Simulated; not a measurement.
# YSi2Os2, PBE: a self-consistent calculation at fixed positions

Program: an electronic-structure code (development build), plane waves with its own PAW datasets. The cell is a crystal's, with a point defect. It was generated, and needn't be a real material.

## Input

Lengths are in Å, energies in eV and positions fractional. Keys for the starting density, mixing and convergence are left out.

```yaml
crystal:
  lattice:
    - [0.000897, 4.086102, 0.000209]
    - [4.085139, 0.000897, -0.000691]
    - [2.043825, 2.043255, -4.778506]
  atoms:
    - { symbol: "Y", position: [0.000351, 0.99002, 0.003976] }
    - { symbol: Si, position: [0.388936, 0.378261, 0.24249] }
    - { symbol: Si, position: [0.624562, 0.615946, 0.746013] }
    - { symbol: Os, position: [0.733686, 0.241054, 0.505982] }
    - { symbol: Os, position: [0.250549, 0.732954, 0.502696] }
kpoints:
  mp_grid: { grid: [5, 5, 4], shift: [0.5, 0.5, 0.0] }
magnetization:
  spin_polarized: false
scf:
  occupations: { method: fermi_dirac }
  lower_state_search: "off"
hamiltonian:
  pseudopotentials: { kind: paw }
  xc: pbe
basis:
  ecutwfc: 420
```

## Result

- Free energy: -27892.7360 eV per cell, -5578.5472 eV per atom (its zero depends on the PAW datasets)
- Energy extrapolated to zero smearing: -27892.6996 eV per cell
- Valence electrons: 51
- k-points at the start of the run: 51
- Spin: not polarised

Electrons near each atom are the smooth valence density's integral over a sphere (radii in Å: Y 1.40, Si 1.40, Os 1.40). The spheres may overlap, only waves up to 11 Å⁻¹ are summed, and the values aren't ionic charges.

| Atom | Electrons |
|---|---|
| Y 1 | 8.94 |
| Si 2 | 4.23 |
| Si 3 | 4.38 |
| Os 4 | 15.26 |
| Os 5 | 15.26 |

Long-wave Fourier components of the smooth valence density, as its integral over the cell times exp(-iG·r), in electrons:

| h k l | d, Å | Re | Im |
|---|---|---|---|
| 0 0 1 | 4.778 | -17.5 | 0.51 |
| 1 0 0 | 3.757 | 2.75 | 0.04 |
| 1 0 1 | 3.757 | 5.09 | -0.15 |
| 0 1 1 | 3.757 | 4.93 | 0.15 |
| 0 1 0 | 3.756 | 3.37 | 0.32 |
| 1 1 1 | 2.890 | -10.5 | -1.65 |
| 1 -1 0 | 2.888 | -10.5 | 0.11 |
| 0 1 2 | 2.513 | 4.33 | 0.10 |
| 1 0 -1 | 2.512 | 5.88 | 0.10 |
| 1 0 2 | 2.512 | 4.53 | -0.20 |
| 0 1 -1 | 2.512 | 5.16 | 0.38 |
| 1 1 2 | 2.473 | 18.3 | 1.16 |
| 1 1 0 | 2.472 | 18.4 | 2.13 |
| 1 -1 -1 | 2.472 | 18.4 | -0.23 |

This state isn't known to be the ground state.
